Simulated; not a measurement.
# ScF2, r2SCAN: a self-consistent calculation at fixed positions

Program: an electronic-structure code (development build), plane waves with its own PAW datasets. The system is an isolated atom, molecule or cluster in a periodic box.

## Input

Lengths are in Å, energies in eV and positions fractional. Keys for the starting density, mixing and convergence are left out.

```yaml
crystal:
  lattice:
    - [9.10336, 0.0, 0.0]
    - [0.0, 7.928762, 0.0]
    - [0.0, 0.0, 10.478686]
  atoms:
    - { symbol: Sc, position: [0.391333019, 0.449306591, 0.453903968] }
    - { symbol: F, position: [0.608666981, 0.4740036, 0.339970605] }
    - { symbol: F, position: [0.418911749, 0.550693409, 0.660029395] }
kpoints:
  mp_grid: { grid: [1, 1, 1], shift: [0.0, 0.0, 0.0] }
magnetization:
  spin_polarized: false
scf:
  occupations: { method: gaussian, width: 0.1331 }
  lower_state_search: "off"
hamiltonian:
  pseudopotentials: { kind: paw }
  xc: r2scan
total_charge: 1
basis:
  ecutwfc: 500
```

## Result

- Free energy: -3753.2159 eV per cell, -1251.0720 eV per atom (its zero depends on the PAW datasets)
- Energy extrapolated to zero smearing: -3753.2159 eV per cell
- Valence electrons: 24
- k-points at the start of the run: 1
- Spin: not polarised

Electrons near each atom are the smooth valence density's integral over a sphere (radii in Å: Sc 1.40, F 0.96). The spheres may overlap, only waves up to 11 Å⁻¹ are summed, and the values aren't ionic charges.

| Atom | Electrons |
|---|---|
| Sc 1 | 8.84 |
| F 2 | 6.53 |
| F 3 | 6.53 |

Long-wave Fourier components of the smooth valence density, as its integral over the cell times exp(-iG·r), in electrons:

| h k l | d, Å | Re | Im |
|---|---|---|---|
| 0 0 1 | 10.479 | -16.3 | -2.48 |
| 1 0 0 | 9.103 | -18.7 | -4.43 |
| 0 1 0 | 7.929 | -22.0 | -1.62 |
| 1 0 1 | 6.872 | 17.7 | 5.88 |
| 1 0 -1 | 6.872 | 7.46 | 3.16 |
| 0 1 1 | 6.323 | 11.4 | 4.34 |
| 0 1 -1 | 6.323 | 18.4 | -0.55 |
| 1 1 0 | 5.979 | 17.3 | 4.87 |
| 1 -1 0 | 5.979 | 17.0 | 2.85 |
| 0 0 2 | 5.239 | 1.09 | 4.25 |
| 1 1 1 | 5.193 | -12.9 | -5.99 |
| 1 1 -1 | 5.193 | -8.96 | -4.66 |
| 1 -1 1 | 5.193 | -19.6 | -4.79 |
| 1 -1 -1 | 5.193 | -4.47 | -0.61 |

This state isn't known to be the ground state.
